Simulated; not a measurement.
# Ni3Se2Pb2, a composed functional: a self-consistent calculation at fixed positions

Program: an electronic-structure code (development build), plane waves with its own PAW datasets. The cell is strained, with displaced atoms. It was generated, and needn't be a real material.

## Input

Lengths are in Å, energies in eV and positions fractional. Keys for the starting density, mixing and convergence are left out.

```yaml
crystal:
  lattice:
    - [2.684641, 4.812976, -0.006082]
    - [-2.785399, 4.871149, -0.022294]
    - [0.047331, -3.241931, 4.645469]
  atoms:
    - { symbol: Ni, position: [0.955863, 0.014893, 0.487371] }
    - { symbol: Ni, position: [0.496504, 0.023506, 0.517517] }
    - { symbol: Ni, position: [0.012008, 0.503305, 0.54513] }
    - { symbol: Se, position: [0.283015, 0.249984, 0.833298] }
    - { symbol: Se, position: [0.731043, 0.695067, 0.122602] }
    - { symbol: Pb, position: [0.480548, 0.50127, 0.499486] }
    - { symbol: Pb, position: [0.029231, 0.001606, 0.020198] }
kpoints:
  mp_grid: { grid: [3, 2, 2], shift: [0, 0, 0] }
magnetization:
  spin_polarized: false
scf:
  occupations: { method: fermi_dirac, width: 0.0218 }
hamiltonian:
  pseudopotentials: { kind: paw }
  xc: { preset: r2scan0, exx: 0.345 }
basis:
  ecutwfc: 500
```

## Result

The hybrid ran on the mesh above. Its free energy and density were then corrected to a 4×4×4 mesh, by adding the change that an r2SCAN run showed between the two meshes.

- Free energy: -52313.9540 eV per cell, -7473.4220 eV per atom (its zero depends on the PAW datasets)
- Valence electrons: 114
- k-points at the start of the run: 8
- Spin: not polarised

Electrons near each atom are the smooth valence density's integral over a sphere (radii in Å: Ni 1.38, Se 1.40, Pb 1.40). The spheres may overlap, only waves up to 11 Å⁻¹ are summed, and the values aren't ionic charges.

| Atom | Electrons |
|---|---|
| Ni 1 | 18.02 |
| Ni 2 | 18.02 |
| Ni 3 | 17.95 |
| Se 4 | 15.56 |
| Se 5 | 15.21 |
| Pb 6 | 12.06 |
| Pb 7 | 11.97 |

Long-wave Fourier components of the smooth valence density, as its integral over the cell times exp(-iG·r), in electrons:

| h k l | d, Å | Re | Im |
|---|---|---|---|
| 0 0 1 | 4.636 | -30.8 | 5.88 |
| 1 1 -1 | 4.580 | 7.16 | -0.68 |
| 0 1 0 | 4.531 | 11.1 | -4.28 |
| 1 0 0 | 4.472 | 10.8 | -0.11 |
| 0 1 -1 | 3.968 | -19.0 | 7.46 |
| 1 1 0 | 3.962 | -20.3 | 2.40 |
| 1 0 -1 | 3.901 | -17.8 | 0.46 |
| 1 1 -2 | 2.832 | 13.6 | -7.57 |
| 0 1 1 | 2.806 | 13.7 | 2.97 |
| 1 2 -1 | 2.805 | 20.8 | -1.04 |
| 1 0 1 | 2.802 | 15.9 | -0.98 |
| 2 1 -1 | 2.754 | 21.1 | -4.81 |
| 1 -1 0 | 2.735 | 19.5 | -1.44 |
| 0 1 -2 | 2.416 | -3.68 | -5.30 |

This state isn't known to be the ground state.
